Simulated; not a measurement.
# Sn2Al2Sr3, HSE06: a self-consistent calculation at fixed positions

Program: an electronic-structure code (development build), plane waves with its own PAW datasets. The cell is strained, with displaced atoms. It was generated, and needn't be a real material.

## Input

Lengths are in Å, energies in eV and positions fractional. Keys for the starting density, mixing and convergence are left out.

```yaml
crystal:
  lattice:
    - [-0.06041, 0.036521, 4.77061]
    - [4.352919, 0.077377, -0.054557]
    - [2.378185, 9.721821, -2.339471]
  atoms:
    - { symbol: Sn, position: [0.384607, 0.623608, 0.699618] }
    - { symbol: Sn, position: [0.650585, 0.331716, 0.290484] }
    - { symbol: Al, position: [0.438456, 0.106461, 0.898416] }
    - { symbol: Al, position: [0.592199, 0.924277, 0.127569] }
    - { symbol: Sr, position: [0.016021, 0.572606, 0.983524] }
    - { symbol: Sr, position: [0.07992, 0.857354, 0.354342] }
    - { symbol: Sr, position: [0.794758, 0.12733, 0.663261] }
kpoints:
  mp_grid: { grid: [3, 3, 1], shift: [0, 0, 0] }
magnetization:
  spin_polarized: false
scf:
  occupations: { method: fermi_dirac }
hamiltonian:
  pseudopotentials: { kind: paw }
  xc: hse06
basis:
  ecutwfc: 420
```

## Result

The hybrid ran on the mesh above. Its free energy and density were then corrected to a 4×4×2 mesh, by adding the change that a PBE run showed between the two meshes.

- Free energy: -23774.1311 eV per cell, -3396.3044 eV per atom (its zero depends on the PAW datasets)
- Valence electrons: 64
- k-points at the start of the run: 5
- Spin: not polarised

Electrons near each atom are the smooth valence density's integral over a sphere (radii in Å: Sn 1.40, Al 1.40, Sr 1.40). The spheres may overlap, only waves up to 11 Å⁻¹ are summed, and the values aren't ionic charges.

| Atom | Electrons |
|---|---|
| Sn 1 | 12.43 |
| Sn 2 | 12.47 |
| Al 3 | 2.23 |
| Al 4 | 2.28 |
| Sr 5 | 8.05 |
| Sr 6 | 8.14 |
| Sr 7 | 8.11 |

Long-wave Fourier components of the smooth valence density, as its integral over the cell times exp(-iG·r), in electrons:

| h k l | d, Å | Re | Im |
|---|---|---|---|
| 0 0 1 | 9.696 | -4.72 | 0.96 |
| 0 0 2 | 4.848 | -16.6 | 0.76 |
| 1 0 0 | 4.648 | -2.67 | 4.48 |
| 1 0 -1 | 4.614 | -4.08 | 2.04 |
| 0 1 1 | 4.277 | -12.4 | -0.42 |
| 0 1 0 | 4.212 | -7.61 | 1.19 |
| 1 0 1 | 3.867 | 11.8 | -5.25 |
| 1 0 -2 | 3.809 | 13.2 | -10.6 |
| 0 1 2 | 3.670 | 3.01 | 5.36 |
| 0 1 -1 | 3.550 | 2.55 | 3.70 |
| 1 -1 -1 | 3.256 | 19.0 | -2.64 |
| 0 0 3 | 3.232 | 27.1 | 1.30 |
| 1 1 0 | 3.174 | 20.5 | 7.45 |
| 1 -1 -2 | 3.101 | -19.2 | -2.47 |

This state isn't known to be the ground state.
